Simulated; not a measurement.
# Co3B2Ce, HSE06: a self-consistent calculation at fixed positions

Program: an electronic-structure code (development build), plane waves with its own PAW datasets. The cell is strained, with displaced atoms. It was generated, and needn't be a real material.

## Input

Lengths are in Å, energies in eV and positions fractional. Keys for the starting density, mixing and convergence are left out.

```yaml
crystal:
  lattice:
    - [4.92197706, 0.0786209, 0.04901268]
    - [-2.39290091, 4.2843462, -0.06264463]
    - [0.02942117, -0.02643519, 3.01261385]
  atoms:
    - { symbol: Co, position: [0.48643127, 0.98801023, 0.4983197], spin: 3.0 }
    - { symbol: Co, position: [0.50715716, 0.50284401, 0.50467188], spin: 3.0 }
    - { symbol: Co, position: [0.00138576, 0.51208404, 0.50115732], spin: 3.0 }
    - { symbol: B, position: [0.33728414, 0.66199621, 0.00401784] }
    - { symbol: B, position: [0.67146378, 0.32692082, 0.00375437] }
    - { symbol: Ce, position: [0.00512887, 0.01451098, 0.97834903], spin: 1.0 }
kpoints:
  mp_grid: { grid: [4, 4, 6], shift: [0, 0, 0] }
magnetization:
  spin_polarized: true
scf:
  occupations: { method: fermi_dirac }
hamiltonian:
  pseudopotentials: { kind: paw }
  xc: hse06
basis:
  ecutwfc: 420
```

## Result

- Free energy: -22264.5846 eV per cell, -3710.7641 eV per atom (its zero depends on the PAW datasets)
- Energy extrapolated to zero smearing: -22264.5508 eV per cell
- Valence electrons: 69
- k-points at the start of the run: 52
- Spin: collinear
- Total spin moment of the cell: about -0.2 μB

Electrons near each atom are the smooth valence density's integral over a sphere (radii in Å: Co 1.39, B 1.15, Ce 1.40). The spheres may overlap, only waves up to 11 Å⁻¹ are summed, and the values aren't ionic charges. The spin moments are the program's own, from other spheres that don't overlap.

| Atom | Electrons | Spin moment, μB |
|---|---|---|
| Co 1 | 17.53 | 1.07 |
| Co 2 | 17.57 | -1.15 |
| Co 3 | 17.52 | 1.08 |
| B 4 | 3.12 | -0.02 |
| B 5 | 3.07 | -0.03 |
| Ce 6 | 9.52 | -0.75 |

Long-wave Fourier components of the smooth valence density, as its integral over the cell times exp(-iG·r), in electrons:

| h k l | d, Å | Re | Im |
|---|---|---|---|
| 1 0 0 | 4.335 | -9.25 | -0.90 |
| 0 1 0 | 4.322 | -9.33 | 1.73 |
| 1 -1 0 | 4.218 | -9.36 | -0.96 |
| 0 0 1 | 3.012 | -30.7 | 0.88 |
| 1 1 0 | 2.521 | -6.25 | -1.96 |
| 0 1 -1 | 2.492 | 13.3 | -2.13 |
| 1 0 1 | 2.484 | 13.2 | 0.79 |
| 1 -1 1 | 2.482 | 13.3 | 2.23 |
| 1 0 -1 | 2.463 | 13.2 | 0.19 |
| 2 -1 0 | 2.460 | -6.52 | 1.11 |
| 1 -2 0 | 2.452 | -6.65 | 2.68 |
| 0 1 1 | 2.450 | 13.2 | -2.31 |
| 1 -1 -1 | 2.421 | 13.0 | 0.61 |
| 2 0 0 | 2.168 | 31.7 | 0.56 |

This state isn't known to be the ground state. A hybrid can settle in a wrong state on a partly filled d or f shell, so these values are doubtful.
